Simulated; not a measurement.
# Cu2H2As, r2SCAN: a self-consistent calculation at fixed positions

Program: an electronic-structure code (development build), plane waves with its own PAW datasets. The cell is a crystal's, with a point defect. It was generated, and needn't be a real material.

## Input

Lengths are in Å, energies in eV and positions fractional. Keys for the starting density, mixing and convergence are left out.

```yaml
crystal:
  lattice:
    - [1.660785, 2.870821, 0.008924]
    - [-1.634415, 2.855596, 0.017779]
    - [-0.014122, 0.024588, 5.261519]
  atoms:
    - { symbol: Cu, position: [0.289554, 0.314445, 0.961658] }
    - { symbol: Cu, position: [0.621892, 0.731388, 0.499321] }
    - { symbol: H, position: [0.378329, 0.317945, 0.407336] }
    - { symbol: H, position: [0.71312, 0.615434, 0.882359] }
    - { symbol: As, position: [0.987197, 0.139686, 0.790254] }
kpoints:
  mp_grid: { grid: [6, 6, 4], shift: [0.0, 0.0, 0.0] }
magnetization:
  spin_polarized: false
scf:
  occupations: { method: fermi_dirac }
  lower_state_search: "off"
hamiltonian:
  pseudopotentials: { kind: paw }
  xc: r2scan
basis:
  ecutwfc: 500
```

## Result

- Free energy: -18149.6613 eV per cell, -3629.9323 eV per atom (its zero depends on the PAW datasets)
- Energy extrapolated to zero smearing: -18149.6425 eV per cell
- Valence electrons: 55
- k-points at the start of the run: 76
- Spin: not polarised

Electrons near each atom are the smooth valence density's integral over a sphere (radii in Å: Cu 1.40, H 0.66, As 1.40). The spheres may overlap, only waves up to 11 Å⁻¹ are summed, and the values aren't ionic charges.

| Atom | Electrons |
|---|---|
| Cu 1 | 20.85 |
| Cu 2 | 18.68 |
| H 3 | 0.63 |
| H 4 | 0.81 |
| As 5 | 17.21 |

Long-wave Fourier components of the smooth valence density, as its integral over the cell times exp(-iG·r), in electrons:

| h k l | d, Å | Re | Im |
|---|---|---|---|
| 0 0 1 | 5.261 | 2.61 | 16.7 |
| 1 0 0 | 2.868 | -4.61 | -3.01 |
| 1 1 0 | 2.863 | -13.6 | -9.70 |
| 0 1 0 | 2.845 | -1.68 | -6.70 |
| 0 0 2 | 2.631 | 18.0 | 12.1 |
| 1 1 1 | 2.525 | 4.08 | 19.4 |
| 1 0 -1 | 2.518 | 7.11 | -28.8 |
| 1 0 1 | 2.518 | 10.8 | -12.9 |
| 0 1 1 | 2.512 | 6.88 | -22.1 |
| 1 1 -1 | 2.505 | -5.56 | 12.6 |
| 0 1 -1 | 2.493 | -11.2 | -30.0 |
| 1 1 2 | 1.946 | -19.6 | -0.69 |
| 0 1 2 | 1.940 | -1.66 | 6.19 |
| 1 0 -2 | 1.938 | -21.2 | -4.05 |

This state isn't known to be the ground state.
